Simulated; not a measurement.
# Na4Mg2Pb2, PBE: a self-consistent calculation at fixed positions

Program: an electronic-structure code (development build), plane waves with its own PAW datasets. The cell is strained, with displaced atoms. It was generated, and needn't be a real material.

## Input

Lengths are in Å, energies in eV and positions fractional. Keys for the starting density, mixing and convergence are left out.

```yaml
crystal:
  lattice:
    - [5.178843, 0.054381, 0.015314]
    - [-2.542326, 4.374663, 0.004686]
    - [0.030481, 0.028367, 10.245244]
  atoms:
    - { symbol: Na, position: [0.317482, 0.660726, 0.576183] }
    - { symbol: Na, position: [0.65832, 0.330813, 0.086788] }
    - { symbol: Na, position: [0.333058, 0.671561, 0.915757] }
    - { symbol: Na, position: [0.687477, 0.32439, 0.42071] }
    - { symbol: Mg, position: [0.010254, 0.000315, 0.244904] }
    - { symbol: Mg, position: [0.00013, 0.999804, 0.743685] }
    - { symbol: Pb, position: [0.34245, 0.670146, 0.245081] }
    - { symbol: Pb, position: [0.669569, 0.324322, 0.746124] }
kpoints:
  mp_grid: { grid: [4, 4, 2], shift: [0.0, 0.5, 0.5] }
magnetization:
  spin_polarized: false
scf:
  occupations: { method: fermi_dirac }
  lower_state_search: "off"
hamiltonian:
  pseudopotentials: { kind: paw }
  xc: pbe
basis:
  ecutwfc: 420
```

## Result

- Free energy: -33607.3629 eV per cell, -4200.9204 eV per atom (its zero depends on the PAW datasets)
- Energy extrapolated to zero smearing: -33607.3519 eV per cell
- Valence electrons: 84
- k-points at the start of the run: 16
- Spin: not polarised

Electrons near each atom are the smooth valence density's integral over a sphere (radii in Å: Na 1.40, Mg 1.40, Pb 1.40). The spheres may overlap, only waves up to 11 Å⁻¹ are summed, and the values aren't ionic charges.

| Atom | Electrons |
|---|---|
| Na 1 | 8.25 |
| Na 2 | 8.25 |
| Na 3 | 8.24 |
| Na 4 | 8.25 |
| Mg 5 | 8.83 |
| Mg 6 | 8.83 |
| Pb 7 | 12.14 |
| Pb 8 | 12.14 |

Long-wave Fourier components of the smooth valence density, as its integral over the cell times exp(-iG·r), in electrons:

| h k l | d, Å | Re | Im |
|---|---|---|---|
| 0 0 1 | 10.245 | -0.40 | -0.26 |
| 0 0 2 | 5.122 | -23.1 | -2.41 |
| 1 0 0 | 4.505 | -8.33 | -0.25 |
| 1 -1 0 | 4.422 | -11.0 | 0.37 |
| 0 1 0 | 4.401 | -7.92 | -0.46 |
| 1 0 1 | 4.136 | -6.17 | 0.10 |
| 1 0 -1 | 4.112 | 3.02 | -1.57 |
| 1 -1 1 | 4.064 | 5.66 | -0.92 |
| 1 -1 -1 | 4.057 | -2.72 | 0.41 |
| 0 1 1 | 4.052 | 4.81 | 0.99 |
| 0 1 -1 | 4.036 | -4.31 | 0.64 |
| 0 0 3 | 3.415 | -2.03 | -0.02 |
| 1 0 2 | 3.396 | -12.9 | -0.40 |
| 1 0 -2 | 3.370 | -12.4 | -0.12 |

This state isn't known to be the ground state.
